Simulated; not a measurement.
# N2O8Ag4, a composed functional: a self-consistent calculation at fixed positions

Program: an electronic-structure code (development build), plane waves with its own PAW datasets. The cell is a known structure type with other elements put in, at an estimated volume, with no exact symmetry. It was generated, and needn't be a real material.

## Input

Lengths are in Å, energies in eV and positions fractional. Keys for the starting density, mixing and convergence are left out.

```yaml
crystal:
  lattice:
    - [-5.59025156, -0.00025186, 0.0019731]
    - [2.79338513, -0.00479238, 4.92826178]
    - [2.79540104, 6.1027069, -0.00708006]
  atoms:
    - { symbol: "N", position: [0.127418, 0.255748, 0.256103] }
    - { symbol: "N", position: [0.881724, 0.764821, 0.747153] }
    - { symbol: O, position: [0.28279, 0.405868, 0.110923] }
    - { symbol: O, position: [0.141798, 0.426153, 0.395909] }
    - { symbol: O, position: [0.2565, 0.078843, 0.378023] }
    - { symbol: O, position: [0.83735, 0.078012, 0.110717] }
    - { symbol: O, position: [0.71609, 0.573533, 0.890769] }
    - { symbol: O, position: [0.870603, 0.581425, 0.624047] }
    - { symbol: O, position: [0.752325, 0.921779, 0.613462] }
    - { symbol: O, position: [0.171451, 0.918214, 0.888695] }
    - { symbol: Ag, position: [0.438843, 0.879046, 0.246688] }
    - { symbol: Ag, position: [0.797455, 0.608313, 0.253869] }
    - { symbol: Ag, position: [0.561344, 0.112392, 0.756228] }
    - { symbol: Ag, position: [0.187577, 0.388267, 0.736533] }
kpoints:
  mp_grid: { grid: [4, 4, 3], shift: [0.0, 0.0, 0.5] }
magnetization:
  spin_polarized: false
scf:
  occupations: { method: fermi_dirac }
  lower_state_search: "off"
hamiltonian:
  pseudopotentials: { kind: paw }
  xc: { exchange: r2scan, correlation: pbesol }
basis:
  ecutwfc: 500
```

## Result

- Free energy: -35758.7423 eV per cell, -2554.1959 eV per atom (its zero depends on the PAW datasets)
- Energy extrapolated to zero smearing: -35758.6204 eV per cell
- Valence electrons: 134
- k-points at the start of the run: 26
- Spin: not polarised

Electrons near each atom are the smooth valence density's integral over a sphere (radii in Å: N 1.02, O 0.95, Ag 1.40). The spheres may overlap, only waves up to 11 Å⁻¹ are summed, and the values aren't ionic charges.

| Atom | Electrons |
|---|---|
| N 1 | 5.64 |
| N 2 | 5.77 |
| O 3 | 5.72 |
| O 4 | 5.74 |
| O 5 | 5.72 |
| O 6 | 5.72 |
| O 7 | 5.63 |
| O 8 | 5.76 |
| O 9 | 5.82 |
| O 10 | 5.79 |
| Ag 11 | 17.86 |
| Ag 12 | 17.83 |
| Ag 13 | 17.84 |
| Ag 14 | 17.89 |

Long-wave Fourier components of the smooth valence density, as its integral over the cell times exp(-iG·r), in electrons:

| h k l | d, Å | Re | Im |
|---|---|---|---|
| 0 0 1 | 6.103 | -0.52 | 0.22 |
| 0 1 0 | 4.929 | -0.53 | 0.08 |
| 1 0 -1 | 4.520 | -3.63 | -0.81 |
| 1 -1 0 | 4.518 | -3.51 | 0.82 |
| 1 0 0 | 4.517 | -3.05 | -0.07 |
| 1 -1 -1 | 4.515 | 3.36 | 0.03 |
| 0 1 -1 | 3.838 | -16.5 | -0.36 |
| 0 1 1 | 3.831 | 20.7 | 0.57 |
| 1 0 -2 | 3.122 | 0.72 | 1.09 |
| 1 -1 1 | 3.121 | 0.89 | -3.24 |
| 1 0 1 | 3.119 | -4.24 | 2.81 |
| 1 -1 -2 | 3.119 | -4.96 | 1.99 |
| 0 0 2 | 3.051 | -51.5 | -1.08 |
| 2 -1 -1 | 2.795 | -1.88 | -0.64 |

This state isn't known to be the ground state.
